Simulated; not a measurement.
# Rh2La2In4, a composed functional: a self-consistent calculation at fixed positions

Program: an electronic-structure code (development build), plane waves with its own PAW datasets. The cell is strained, with displaced atoms. It was generated, and needn't be a real material.

## Input

Lengths are in Å, energies in eV and positions fractional. Keys for the starting density, mixing and convergence are left out.

```yaml
crystal:
  lattice:
    - [4.566683, 0.004613, 0.000492]
    - [2.278064, -5.204084, 0.003539]
    - [-0.000874, 0.005105, -8.087677]
  atoms:
    - { symbol: Rh, position: [0.805752, 0.429154, 0.741817] }
    - { symbol: Rh, position: [0.21027, 0.578721, 0.248596] }
    - { symbol: La, position: [0.062138, 0.86589, 0.746128] }
    - { symbol: La, position: [0.936448, 0.137103, 0.258718] }
    - { symbol: In, position: [0.348379, 0.291692, 0.945572] }
    - { symbol: In, position: [0.64209, 0.716047, 0.444283] }
    - { symbol: In, position: [0.659361, 0.695599, 0.038514] }
    - { symbol: In, position: [0.327566, 0.299555, 0.548955] }
kpoints:
  mp_grid: { grid: [4, 4, 3], shift: [0.0, 0.5, 0.0] }
magnetization:
  spin_polarized: false
scf:
  occupations: { method: gaussian, width: 0.0285 }
  lower_state_search: "off"
hamiltonian:
  pseudopotentials: { kind: paw }
  xc: { exchange: rpw86, correlation: pbe }
basis:
  ecutwfc: 420
```

## Result

- Free energy: -48096.0730 eV per cell, -6012.0091 eV per atom (its zero depends on the PAW datasets)
- Energy extrapolated to zero smearing: -48096.0718 eV per cell
- Valence electrons: 108
- k-points at the start of the run: 24
- Spin: not polarised

Electrons near each atom are the smooth valence density's integral over a sphere (radii in Å: Rh 1.40, La 1.40, In 1.40). The spheres may overlap, only waves up to 11 Å⁻¹ are summed, and the values aren't ionic charges.

| Atom | Electrons |
|---|---|
| Rh 1 | 16.27 |
| Rh 2 | 16.23 |
| La 3 | 8.23 |
| La 4 | 8.23 |
| In 5 | 11.53 |
| In 6 | 11.55 |
| In 7 | 11.54 |
| In 8 | 11.57 |

Long-wave Fourier components of the smooth valence density, as its integral over the cell times exp(-iG·r), in electrons:

| h k l | d, Å | Re | Im |
|---|---|---|---|
| 0 0 1 | 8.088 | -1.18 | 0.65 |
| 0 1 0 | 5.206 | -27.8 | 0.57 |
| 0 1 -1 | 4.380 | -14.6 | 0.92 |
| 0 1 1 | 4.375 | 13.5 | 0.02 |
| 1 0 0 | 4.185 | -1.91 | -1.09 |
| 1 1 0 | 4.179 | -9.07 | -1.17 |
| 0 0 2 | 4.044 | -7.76 | 1.00 |
| 1 0 1 | 3.717 | -11.6 | 1.96 |
| 1 0 -1 | 3.717 | 9.82 | -0.65 |
| 1 1 -1 | 3.714 | -11.4 | 3.28 |
| 1 1 1 | 3.712 | 11.6 | -1.50 |
| 0 1 -2 | 3.196 | 8.05 | -1.72 |
| 0 1 2 | 3.192 | 6.20 | 1.61 |
| 1 0 2 | 2.909 | -26.5 | -1.79 |

This state isn't known to be the ground state.
